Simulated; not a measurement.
# Na4Cd2Ga2, a composed functional: a self-consistent calculation at fixed positions

Program: an electronic-structure code (development build), plane waves with its own PAW datasets. The cell is a known structure type with other elements put in, then strained and with its atoms displaced. It was generated, and needn't be a real material.

## Input

Lengths are in Å, energies in eV and positions fractional. Keys for the starting density, mixing and convergence are left out.

```yaml
crystal:
  lattice:
    - [4.900336, -0.027249, -0.027616]
    - [-2.473766, 4.23277, 0.016516]
    - [-0.055957, 0.006337, 10.02685]
  atoms:
    - { symbol: Na, position: [0.288638, 0.65412, 0.42553] }
    - { symbol: Na, position: [0.737009, 0.396036, 0.938656] }
    - { symbol: Na, position: [0.322526, 0.629546, 0.092808] }
    - { symbol: Na, position: [0.718334, 0.350027, 0.589649] }
    - { symbol: Cd, position: [0.995273, 0.982114, 0.246837] }
    - { symbol: Cd, position: [0.993668, 0.956972, 0.743492] }
    - { symbol: Ga, position: [0.329328, 0.641951, 0.75025] }
    - { symbol: Ga, position: [0.662599, 0.345437, 0.257679] }
kpoints:
  mp_grid: { grid: [4, 4, 2], shift: [0.0, 0.0, 0.0] }
magnetization:
  spin_polarized: false
scf:
  occupations: { method: cold, width: 0.0226 }
  lower_state_search: "off"
hamiltonian:
  pseudopotentials: { kind: paw }
  xc: { exchange: slater, correlation: pbe }
basis:
  ecutwfc: 420
```

## Result

- Free energy: -29291.1293 eV per cell, -3661.3912 eV per atom (its zero depends on the PAW datasets)
- Energy extrapolated to zero smearing: -29291.1290 eV per cell
- Valence electrons: 102
- k-points at the start of the run: 20
- Spin: not polarised

Electrons near each atom are the smooth valence density's integral over a sphere (radii in Å: Na 1.40, Cd 1.40, Ga 1.40). The spheres may overlap, only waves up to 11 Å⁻¹ are summed, and the values aren't ionic charges.

| Atom | Electrons |
|---|---|
| Na 1 | 8.28 |
| Na 2 | 8.28 |
| Na 3 | 8.30 |
| Na 4 | 8.30 |
| Cd 5 | 18.70 |
| Cd 6 | 18.69 |
| Ga 7 | 11.82 |
| Ga 8 | 11.84 |

Long-wave Fourier components of the smooth valence density, as its integral over the cell times exp(-iG·r), in electrons:

| h k l | d, Å | Re | Im |
|---|---|---|---|
| 0 0 1 | 10.026 | -0.79 | -0.79 |
| 0 0 2 | 5.013 | -39.8 | -3.46 |
| 1 -1 0 | 4.258 | 6.71 | -4.11 |
| 0 1 0 | 4.219 | -0.80 | 6.60 |
| 1 0 0 | 4.217 | 14.4 | 1.66 |
| 1 -1 -1 | 3.934 | 7.83 | 0.91 |
| 1 -1 1 | 3.905 | -2.63 | -0.36 |
| 1 0 -1 | 3.900 | -4.81 | -0.92 |
| 0 1 1 | 3.890 | -10.7 | -0.76 |
| 0 1 -1 | 3.887 | 6.18 | 1.21 |
| 1 0 1 | 3.875 | 3.74 | 3.08 |
| 0 0 3 | 3.342 | 3.45 | -0.43 |
| 1 -1 -2 | 3.262 | -30.3 | 5.44 |
| 1 0 -2 | 3.241 | -22.2 | 0.62 |

This state isn't known to be the ground state.
